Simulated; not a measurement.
# Bi4P4O16, r2SCAN: a self-consistent calculation at fixed positions

Program: an electronic-structure code (development build), plane waves with its own PAW datasets. The cell is disordered. It was generated, and needn't be a real material.

## Input

Lengths are in Å, energies in eV and positions fractional. Keys for the starting density, mixing and convergence are left out.

```yaml
crystal:
  lattice:
    - [6.640548, 0.359649, -1.456173]
    - [0.595098, 7.12039, 0.294331]
    - [0.388285, -1.829186, 6.986952]
  atoms:
    - { symbol: Bi, position: [0.893189, 0.526126, 0.728419] }
    - { symbol: Bi, position: [0.129526, 0.104922, 0.434904] }
    - { symbol: Bi, position: [0.175386, 0.582985, 0.430701] }
    - { symbol: Bi, position: [0.592488, 0.738987, 0.387795] }
    - { symbol: P, position: [0.649172, 0.023212, 0.151936] }
    - { symbol: P, position: [0.406104, 0.827277, 0.795542] }
    - { symbol: P, position: [0.02152, 0.942894, 0.742013] }
    - { symbol: P, position: [0.796465, 0.355225, 0.276867] }
    - { symbol: O, position: [0.145186, 0.178698, 0.008849] }
    - { symbol: O, position: [0.280491, 0.545417, 0.812494] }
    - { symbol: O, position: [0.508307, 0.509829, 0.654534] }
    - { symbol: O, position: [0.514122, 0.505542, 0.023102] }
    - { symbol: O, position: [0.459639, 0.305798, 0.276203] }
    - { symbol: O, position: [0.31921, 0.978448, 0.140276] }
    - { symbol: O, position: [0.565578, 0.033935, 0.671374] }
    - { symbol: O, position: [0.248663, 0.441388, 0.079102] }
    - { symbol: O, position: [0.970307, 0.990531, 0.063524] }
    - { symbol: O, position: [0.209789, 0.721527, 0.054417] }
    - { symbol: O, position: [0.742732, 0.881668, 0.855637] }
    - { symbol: O, position: [0.389781, 0.280692, 0.702629] }
    - { symbol: O, position: [0.747972, 0.319807, 0.93203] }
    - { symbol: O, position: [0.912571, 0.819773, 0.264986] }
    - { symbol: O, position: [0.780155, 0.128261, 0.558601] }
    - { symbol: O, position: [0.867839, 0.562054, 0.093127] }
kpoints:
  mp_grid: { grid: [3, 3, 3], shift: [0.5, 0.5, 0.0] }
magnetization:
  spin_polarized: false
scf:
  occupations: { method: fermi_dirac }
  lower_state_search: "off"
hamiltonian:
  pseudopotentials: { kind: paw }
  xc: r2scan
basis:
  ecutwfc: 500
```

## Result

- Free energy: -61711.2367 eV per cell, -2571.3015 eV per atom (its zero depends on the PAW datasets)
- Energy extrapolated to zero smearing: -61710.9939 eV per cell
- Valence electrons: 176
- k-points at the start of the run: 14
- Spin: not polarised

Electrons near each atom are the smooth valence density's integral over a sphere (radii in Å: Bi 1.40, P 1.39, O 0.95). The spheres may overlap, only waves up to 11 Å⁻¹ are summed, and the values aren't ionic charges.

| Atom | Electrons |
|---|---|
| Bi 1 | 12.45 |
| Bi 2 | 12.52 |
| Bi 3 | 12.55 |
| Bi 4 | 12.51 |
| P 5 | 3.84 |
| P 6 | 3.89 |
| P 7 | 3.92 |
| P 8 | 3.97 |
| O 9 | 5.22 |
| O 10 | 5.32 |
| O 11 | 5.35 |
| O 12 | 5.20 |
| O 13 | 5.33 |
| O 14 | 5.32 |
| O 15 | 5.29 |
| O 16 | 5.21 |
| O 17 | 5.31 |
| O 18 | 5.24 |
| O 19 | 5.37 |
| O 20 | 5.24 |
| O 21 | 5.24 |
| O 22 | 5.41 |
| O 23 | 5.33 |
| O 24 | 5.30 |

Long-wave Fourier components of the smooth valence density, as its integral over the cell times exp(-iG·r), in electrons:

| h k l | d, Å | Re | Im |
|---|---|---|---|
| 0 0 1 | 7.000 | -0.86 | -3.03 |
| 0 1 0 | 6.965 | -11.5 | 5.99 |
| 1 0 0 | 6.682 | 3.30 | -4.63 |
| 0 1 -1 | 5.488 | -8.21 | 7.39 |
| 1 0 -1 | 5.230 | 12.8 | 4.59 |
| 1 1 0 | 5.064 | 1.19 | 5.22 |
| 1 1 -1 | 4.697 | 10.8 | 4.13 |
| 1 -1 0 | 4.611 | 10.2 | 4.13 |
| 0 1 1 | 4.524 | 2.55 | -9.52 |
| 1 0 1 | 4.515 | -6.13 | -4.46 |
| 1 -1 1 | 3.897 | -2.11 | -18.7 |
| 1 -1 -1 | 3.806 | 1.47 | 1.76 |
| 1 1 1 | 3.689 | 1.79 | -1.13 |
| 0 0 2 | 3.500 | 2.59 | -1.84 |

This state isn't known to be the ground state.
